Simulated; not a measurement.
# NaO2Ni, HSE06: a self-consistent calculation at fixed positions

Program: an electronic-structure code (development build), plane waves with its own PAW datasets. The cell is a known structure type with other elements put in, then strained and with its atoms displaced. It was generated, and needn't be a real material.

## Input

Lengths are in Å, energies in eV and positions fractional. Keys for the starting density, mixing and convergence are left out.

```yaml
crystal:
  lattice:
    - [0.006932, 2.75892, 0.000599]
    - [3.207749, -1.371448, 0.005421]
    - [-0.060363, 1.37818, -5.2973]
  atoms:
    - { symbol: Na, position: [0.611527, 0.513064, 0.468246] }
    - { symbol: O, position: [0.30693, 0.854806, 0.233217] }
    - { symbol: O, position: [0.646226, 0.116177, 0.830044] }
    - { symbol: Ni, position: [0.993088, 0.007968, 0.007989], spin: 2.0 }
kpoints:
  mp_grid: { grid: [4, 3, 2], shift: [0, 0, 0] }
magnetization:
  spin_polarized: true
scf:
  occupations: { method: gaussian, width: 0.0299 }
hamiltonian:
  pseudopotentials: { kind: paw }
  xc: hse06
basis:
  ecutwfc: 420
```

## Result

The hybrid ran on the mesh above. Its free energy and density were then corrected to a 7×6×4 mesh, by adding the change that a PBE run showed between the two meshes.

- Free energy: -8457.9447 eV per cell, -2114.4862 eV per atom (its zero depends on the PAW datasets)
- Valence electrons: 39
- k-points at the start of the run: 14
- Spin: collinear
- Total spin moment of the cell: about 1.0 μB

Electrons near each atom are the smooth valence density's integral over a sphere (radii in Å: Na 1.40, O 0.95, Ni 1.38). The spheres may overlap, only waves up to 11 Å⁻¹ are summed, and the values aren't ionic charges. The spin moments are the program's own, from other spheres that don't overlap.

| Atom | Electrons | Spin moment, μB |
|---|---|---|
| Na 1 | 8.54 | 0.00 |
| O 2 | 5.71 | 0.00 |
| O 3 | 5.83 | 0.12 |
| Ni 4 | 19.06 | 0.80 |

Long-wave Fourier components of the smooth valence density, as its integral over the cell times exp(-iG·r), in electrons:

| h k l | d, Å | Re | Im |
|---|---|---|---|
| 0 0 1 | 5.298 | 11.5 | -3.08 |
| 0 1 0 | 3.211 | 13.3 | 0.47 |
| 0 1 -1 | 2.763 | 14.9 | -2.99 |
| 0 1 1 | 2.729 | 26.6 | -1.33 |
| 0 0 2 | 2.649 | 12.0 | 3.85 |
| 1 0 0 | 2.473 | 3.72 | 3.94 |
| 1 0 1 | 2.466 | 9.85 | -2.62 |
| 1 -1 1 | 2.464 | 2.52 | 3.61 |
| 1 -1 0 | 2.458 | 9.48 | -2.82 |
| 1 0 -1 | 2.067 | 18.2 | -1.78 |
| 1 -1 2 | 2.062 | 20.1 | -2.67 |
| 0 1 -2 | 2.057 | 0.47 | 0.15 |
| 1 0 2 | 2.056 | 4.88 | 1.15 |
| 1 -1 -1 | 2.052 | 6.48 | 5.44 |

This state isn't known to be the ground state.
